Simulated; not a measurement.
# HoSi2Pt2, r2SCAN: a self-consistent calculation at fixed positions

Program: an electronic-structure code (development build), plane waves with its own PAW datasets. The cell matches entry 1538214 of the Crystallography Open Database, at 0.995 times its volume per atom.

## Input

Lengths are in Å, energies in eV and positions fractional. Keys for the starting density, mixing and convergence are left out.

```yaml
crystal:
  lattice:
    - [0.0, 4.139025, 0.0]
    - [4.139025, 0.0, 0.0]
    - [2.069512, 2.069512, -4.905825]
  atoms:
    - { symbol: Ho, position: [0.0, 0.0, 0.0] }
    - { symbol: Si, position: [0.375, 0.375, 0.25] }
    - { symbol: Si, position: [0.625, 0.625, 0.75] }
    - { symbol: Pt, position: [0.75, 0.25, 0.5] }
    - { symbol: Pt, position: [0.25, 0.75, 0.5] }
kpoints:
  mp_grid: { grid: [5, 5, 4], shift: [0.5, 0.5, 0.0] }
magnetization:
  spin_polarized: false
scf:
  occupations: { method: gaussian, width: 0.1958 }
  lower_state_search: standard
hamiltonian:
  pseudopotentials: { kind: paw }
  xc: r2scan
basis:
  ecutwfc: 500
```

## Result

- Free energy: -37684.8286 eV per cell, -7536.9657 eV per atom (its zero depends on the PAW datasets)
- Energy extrapolated to zero smearing: -37684.6721 eV per cell
- Valence electrons: 65
- k-points at the start of the run: 51 (the crystal's symmetry wasn't imposed)
- Spin: not polarised

Electrons near each atom are the smooth valence density's integral over a sphere (radii in Å: Ho 1.40, Si 1.40, Pt 1.40). The spheres may overlap, only waves up to 11 Å⁻¹ are summed, and the values aren't ionic charges.

| Atom | Electrons |
|---|---|
| Ho 1 | 18.89 |
| Si 2 | 3.94 |
| Si 3 | 3.94 |
| Pt 4 | 17.37 |
| Pt 5 | 17.37 |

Long-wave Fourier components of the smooth valence density, as its integral over the cell times exp(-iG·r), in electrons:

| h k l | d, Å | Re | Im |
|---|---|---|---|
| 0 0 1 | 4.906 | -12.1 | 0.00 |
| 0 1 0 | 3.814 | 13.0 | 0.00 |
| 1 0 0 | 3.814 | 13.0 | 0.00 |
| 0 1 1 | 3.814 | 13.0 | 0.00 |
| 1 0 1 | 3.814 | 13.0 | 0.00 |
| 1 -1 0 | 2.927 | -6.05 | 0.00 |
| 1 1 1 | 2.927 | -6.05 | 0.00 |
| 0 1 -1 | 2.566 | 12.9 | 0.00 |
| 1 0 -1 | 2.566 | 12.9 | 0.00 |
| 0 1 2 | 2.566 | 12.9 | 0.00 |
| 1 0 2 | 2.566 | 12.9 | 0.00 |
| 1 1 0 | 2.513 | 29.8 | 0.00 |
| 1 -1 1 | 2.513 | 29.8 | 0.00 |
| 1 -1 -1 | 2.513 | 29.8 | 0.00 |

This state isn't known to be the ground state.
